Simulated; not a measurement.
# Cl4Zr3, a composed functional: a self-consistent calculation at fixed positions

Program: an electronic-structure code (development build), plane waves with its own PAW datasets. The cell is a crystal's, with a point defect. It was generated, and needn't be a real material.

## Input

Lengths are in Å, energies in eV and positions fractional. Keys for the starting density, mixing and convergence are left out.

```yaml
crystal:
  lattice:
    - [5.11865, 3.025531, 0.007777]
    - [-1.676263, 2.973651, 0.015552]
    - [-0.025108, -1.950129, 8.887799]
  atoms:
    - { symbol: Cl, position: [0.185729, 0.601999, 0.111829] }
    - { symbol: Cl, position: [0.703502, 0.026714, 0.108214] }
    - { symbol: Cl, position: [0.282518, 0.958739, 0.855598] }
    - { symbol: Cl, position: [0.798276, 0.475672, 0.874463] }
    - { symbol: Zr, position: [0.567273, 0.656738, 0.38463] }
    - { symbol: Zr, position: [0.419272, 0.303776, 0.629017] }
    - { symbol: Zr, position: [0.98673, 0.791022, 0.623306] }
kpoints:
  mp_grid: { grid: [3, 5, 2], shift: [0.0, 0.0, 0.5] }
magnetization:
  spin_polarized: false
scf:
  occupations: { method: fermi_dirac }
  lower_state_search: "off"
hamiltonian:
  pseudopotentials: { kind: paw }
  xc:
    exchange: { pbe: { weight: 1.0, kappa: 0.455, mu: 0.2497 } }
    correlation: { pbe: { weight: 1.0, beta: 0.0329 } }
basis:
  ecutwfc: 420
```

## Result

- Free energy: -16956.7859 eV per cell, -2422.3980 eV per atom (its zero depends on the PAW datasets)
- Energy extrapolated to zero smearing: -16956.6525 eV per cell
- Valence electrons: 64
- k-points at the start of the run: 15
- Spin: not polarised

Electrons near each atom are the smooth valence density's integral over a sphere (radii in Å: Cl 1.28, Zr 1.40). The spheres may overlap, only waves up to 11 Å⁻¹ are summed, and the values aren't ionic charges.

| Atom | Electrons |
|---|---|
| Cl 1 | 6.03 |
| Cl 2 | 6.06 |
| Cl 3 | 6.17 |
| Cl 4 | 6.10 |
| Zr 5 | 9.80 |
| Zr 6 | 9.95 |
| Zr 7 | 9.85 |

Long-wave Fourier components of the smooth valence density, as its integral over the cell times exp(-iG·r), in electrons:

| h k l | d, Å | Re | Im |
|---|---|---|---|
| 0 0 1 | 8.897 | -4.69 | 9.60 |
| 1 0 0 | 5.910 | -6.42 | 0.08 |
| 1 0 -1 | 5.188 | 0.59 | -5.43 |
| 1 0 1 | 4.694 | 11.2 | 5.91 |
| 0 0 2 | 4.448 | 1.61 | -8.78 |
| 1 0 -2 | 3.755 | 5.43 | 9.30 |
| 1 0 2 | 3.382 | -5.81 | -5.18 |
| 0 1 0 | 3.357 | -3.42 | 7.58 |
| 0 1 -1 | 3.346 | -1.19 | -4.49 |
| 0 1 1 | 2.970 | 6.57 | -0.96 |
| 0 0 3 | 2.966 | 2.28 | 1.24 |
| 1 1 -1 | 2.965 | 1.68 | -1.76 |
| 2 0 0 | 2.955 | 1.41 | 0.19 |
| 0 1 -2 | 2.946 | 2.59 | 4.35 |

This state isn't known to be the ground state.
